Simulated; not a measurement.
# Ta3Ba6, PBE: a self-consistent calculation at fixed positions

Program: an electronic-structure code (development build), plane waves with its own PAW datasets. The cell is a known structure type with other elements put in, then strained and with its atoms displaced. It was generated, and needn't be a real material.

## Input

Lengths are in Å, energies in eV and positions fractional. Keys for the starting density, mixing and convergence are left out.

```yaml
crystal:
  lattice:
    - [3.123874, 5.430635, 0.078944]
    - [-2.969819, 5.341691, -0.039325]
    - [0.182485, 0.035294, 9.434985]
  atoms:
    - { symbol: Ta, position: [0.529855, 0.470363, 0.501959] }
    - { symbol: Ta, position: [0.501862, 0.962149, 0.838342] }
    - { symbol: Ta, position: [0.988826, 0.489621, 0.179139] }
    - { symbol: Ba, position: [0.180739, 0.161072, 0.500161] }
    - { symbol: Ba, position: [0.823416, 0.331144, 0.817672] }
    - { symbol: Ba, position: [0.66571, 0.184978, 0.161004] }
    - { symbol: Ba, position: [0.806995, 0.868664, 0.505292] }
    - { symbol: Ba, position: [0.185665, 0.661165, 0.816463] }
    - { symbol: Ba, position: [0.320759, 0.855999, 0.162141] }
kpoints:
  mp_grid: { grid: [4, 4, 2], shift: [0.5, 0.5, 0.5] }
magnetization:
  spin_polarized: false
scf:
  occupations: { method: cold, width: 0.0181 }
  lower_state_search: "off"
hamiltonian:
  pseudopotentials: { kind: paw }
  xc: pbe
basis:
  ecutwfc: 420
```

## Result

- Free energy: -65481.4955 eV per cell, -7275.7217 eV per atom (its zero depends on the PAW datasets)
- Energy extrapolated to zero smearing: -65481.4954 eV per cell
- Valence electrons: 99
- k-points at the start of the run: 16
- Spin: not polarised

Electrons near each atom are the smooth valence density's integral over a sphere (radii in Å: Ta 1.40, Ba 1.40). The spheres may overlap, only waves up to 11 Å⁻¹ are summed, and the values aren't ionic charges.

| Atom | Electrons |
|---|---|
| Ta 1 | 10.91 |
| Ta 2 | 10.89 |
| Ta 3 | 10.85 |
| Ba 4 | 7.49 |
| Ba 5 | 7.50 |
| Ba 6 | 7.47 |
| Ba 7 | 7.50 |
| Ba 8 | 7.48 |
| Ba 9 | 7.49 |

Long-wave Fourier components of the smooth valence density, as its integral over the cell times exp(-iG·r), in electrons:

| h k l | d, Å | Re | Im |
|---|---|---|---|
| 0 0 1 | 9.430 | -1.64 | 0.93 |
| 1 1 0 | 5.384 | -1.92 | -4.02 |
| 1 0 0 | 5.366 | -5.61 | 2.56 |
| 0 1 0 | 5.236 | -2.19 | -1.99 |
| 1 0 1 | 4.740 | 3.06 | -9.07 |
| 0 0 2 | 4.715 | -2.07 | -1.35 |
| 1 1 1 | 4.689 | -6.27 | -0.73 |
| 1 1 -1 | 4.663 | -6.29 | -3.98 |
| 0 1 -1 | 4.637 | 6.67 | -2.71 |
| 1 0 -1 | 4.591 | 2.62 | 5.49 |
| 0 1 1 | 4.521 | 0.41 | 8.37 |
| 1 0 2 | 3.609 | -5.67 | -4.80 |
| 1 1 2 | 3.559 | 6.70 | 0.66 |
| 0 1 -2 | 3.557 | 2.62 | -7.43 |

This state isn't known to be the ground state.
